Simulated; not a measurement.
# Bi4Sr2Au2, PBE: a self-consistent calculation at fixed positions

Program: an electronic-structure code (development build), plane waves with its own PAW datasets. The cell is a known structure type with other elements put in, then strained and with its atoms displaced. It was generated, and needn't be a real material.

## Input

Lengths are in Å, energies in eV and positions fractional. Keys for the starting density, mixing and convergence are left out.

```yaml
crystal:
  lattice:
    - [4.641987, 0.145511, -0.124554]
    - [0.145511, 4.622396, 0.110832]
    - [-0.263977, 0.234895, 9.791527]
  atoms:
    - { symbol: Bi, position: [0.255916, 0.251488, 0.815476] }
    - { symbol: Bi, position: [0.75131, 0.746687, 0.193385] }
    - { symbol: Sr, position: [0.757195, 0.748033, 0.767249] }
    - { symbol: Sr, position: [0.259405, 0.25565, 0.246739] }
    - { symbol: Bi, position: [0.753864, 0.254622, 0.503826] }
    - { symbol: Bi, position: [0.256623, 0.732797, 0.501979] }
    - { symbol: Au, position: [0.757004, 0.243091, 0.995343] }
    - { symbol: Au, position: [0.266805, 0.744655, 0.004289] }
kpoints:
  mp_grid: { grid: [4, 4, 2], shift: [0.5, 0.0, 0.0] }
magnetization:
  spin_polarized: false
scf:
  occupations: { method: fermi_dirac }
  lower_state_search: "off"
hamiltonian:
  pseudopotentials: { kind: paw }
  xc: pbe
basis:
  ecutwfc: 420
```

## Result

- Free energy: -82976.5463 eV per cell, -10372.0683 eV per atom (its zero depends on the PAW datasets)
- Energy extrapolated to zero smearing: -82976.4882 eV per cell
- Valence electrons: 118
- k-points at the start of the run: 16
- Spin: not polarised

Electrons near each atom are the smooth valence density's integral over a sphere (radii in Å: Bi 1.40, Sr 1.40, Au 1.40). The spheres may overlap, only waves up to 11 Å⁻¹ are summed, and the values aren't ionic charges.

| Atom | Electrons |
|---|---|
| Bi 1 | 12.92 |
| Bi 2 | 12.90 |
| Sr 3 | 8.15 |
| Sr 4 | 8.14 |
| Bi 5 | 12.88 |
| Bi 6 | 12.88 |
| Au 7 | 17.85 |
| Au 8 | 17.85 |

Long-wave Fourier components of the smooth valence density, as its integral over the cell times exp(-iG·r), in electrons:

| h k l | d, Å | Re | Im |
|---|---|---|---|
| 0 0 1 | 9.772 | 19.8 | 0.21 |
| 0 0 2 | 4.886 | 23.7 | 1.40 |
| 1 0 0 | 4.630 | -1.55 | 0.10 |
| 0 1 0 | 4.611 | -2.05 | -0.05 |
| 1 0 -1 | 4.278 | -6.66 | -0.20 |
| 0 1 1 | 4.254 | 9.22 | 0.37 |
| 1 0 1 | 4.096 | 4.95 | 0.37 |
| 0 1 -1 | 4.091 | -6.21 | -0.19 |
| 1 0 -2 | 3.459 | -10.6 | -0.41 |
| 0 1 2 | 3.441 | 11.7 | -0.47 |
| 1 1 0 | 3.378 | 15.3 | 0.16 |
| 0 1 -2 | 3.272 | -12.4 | -0.72 |
| 1 0 2 | 3.270 | 8.65 | -0.62 |
| 0 0 3 | 3.257 | -9.65 | 2.60 |

This state isn't known to be the ground state.
